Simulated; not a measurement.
# Ir4Sr2, PBE +U with spin-orbit coupling: a self-consistent calculation at fixed positions

Program: an electronic-structure code (development build), plane waves with its own PAW datasets. The cell is strained, with displaced atoms. It was generated, and needn't be a real material.

## Input

Lengths are in Å, energies in eV and positions fractional. Keys for the starting density, mixing and convergence are left out.

```yaml
crystal:
  lattice:
    - [0.003897, 3.800213, 3.778425]
    - [3.760206, 0.011367, 3.770955]
    - [3.765037, 3.797574, 0.006537]
  atoms:
    - { symbol: Ir, position: [0.65453, 0.586188, 0.625203], spin: 1, spin_axis: [0.00073, 0.70914, 0.70507] }
    - { symbol: Ir, position: [0.118405, 0.64981, 0.626198], spin: 1, spin_axis: [0.00073, 0.70914, 0.70507] }
    - { symbol: Ir, position: [0.628043, 0.644083, 0.151897], spin: 1, spin_axis: [0.00073, 0.70914, 0.70507] }
    - { symbol: Ir, position: [0.607192, 0.132346, 0.648407], spin: 1, spin_axis: [0.00073, 0.70914, 0.70507] }
    - { symbol: Sr, position: [0.995475, 0.020097, 0.991956] }
    - { symbol: Sr, position: [0.258933, 0.240783, 0.235269] }
kpoints:
  mp_grid: { grid: [4, 4, 4], shift: [0.0, 0.5, 0.5] }
magnetization:
  noncollinear: true
  spin_orbit: true
scf:
  occupations: { method: methfessel_paxton, width: 0.0453 }
hamiltonian:
  pseudopotentials: { kind: paw_fr }
  xc: pbe
  hubbard:
    sites: [{ species: Ir, l: d, u_eff: 1.04 }]
    projectors: all-electron-ortho-atomic
basis:
  ecutwfc: 420
```

## Result

- Free energy: -54956.0728 eV per cell, -9159.3455 eV per atom (its zero depends on the PAW datasets)
- Energy extrapolated to zero smearing: -54956.0727 eV per cell
- Valence electrons: 88
- k-points at the start of the run: 64
- Spin: spinor wavefunctions, with every site's spin moment under 0.01 μB

Electrons near each atom are the smooth valence density's integral over a sphere (radii in Å: Ir 1.40, Sr 1.40). The spheres may overlap, only waves up to 11 Å⁻¹ are summed, and the values aren't ionic charges.

| Atom | Electrons |
|---|---|
| Ir 1 | 16.23 |
| Ir 2 | 16.15 |
| Ir 3 | 16.22 |
| Ir 4 | 16.20 |
| Sr 5 | 8.32 |
| Sr 6 | 8.34 |

Eigenvalues of the Hubbard occupation matrices (spin and orbital together):

- Ir 1 5d: 0.70 0.70 0.74 0.74 0.84 0.84 0.88 0.88 0.93 0.93
- Ir 2 5d: 0.70 0.70 0.74 0.74 0.84 0.85 0.88 0.88 0.93 0.93
- Ir 3 5d: 0.70 0.70 0.74 0.74 0.84 0.84 0.88 0.88 0.93 0.93
- Ir 4 5d: 0.70 0.70 0.74 0.74 0.84 0.84 0.89 0.89 0.93 0.93

Long-wave Fourier components of the smooth valence density, as its integral over the cell times exp(-iG·r), in electrons:

| h k l | d, Å | Re | Im |
|---|---|---|---|
| 1 1 1 | 4.367 | -17.1 | -6.41 |
| 1 0 0 | 4.361 | -10.7 | 13.0 |
| 0 0 1 | 4.357 | -11.3 | 12.1 |
| 0 1 0 | 4.350 | -11.1 | 10.4 |
| 1 0 1 | 3.793 | -0.84 | 0.25 |
| 1 1 0 | 3.771 | -0.42 | -0.55 |
| 0 1 1 | 3.761 | 6.71 | -1.54 |
| 2 1 1 | 2.679 | 7.44 | -0.68 |
| 1 1 2 | 2.674 | 8.40 | 1.18 |
| 0 1 -1 | 2.670 | 7.37 | -1.33 |
| 1 -1 0 | 2.667 | 7.10 | -5.71 |
| 1 0 -1 | 2.663 | 7.35 | -1.81 |
| 1 2 1 | 2.663 | 6.96 | -7.58 |
| 2 1 2 | 2.288 | 10.1 | -15.3 |

This state isn't known to be the ground state.
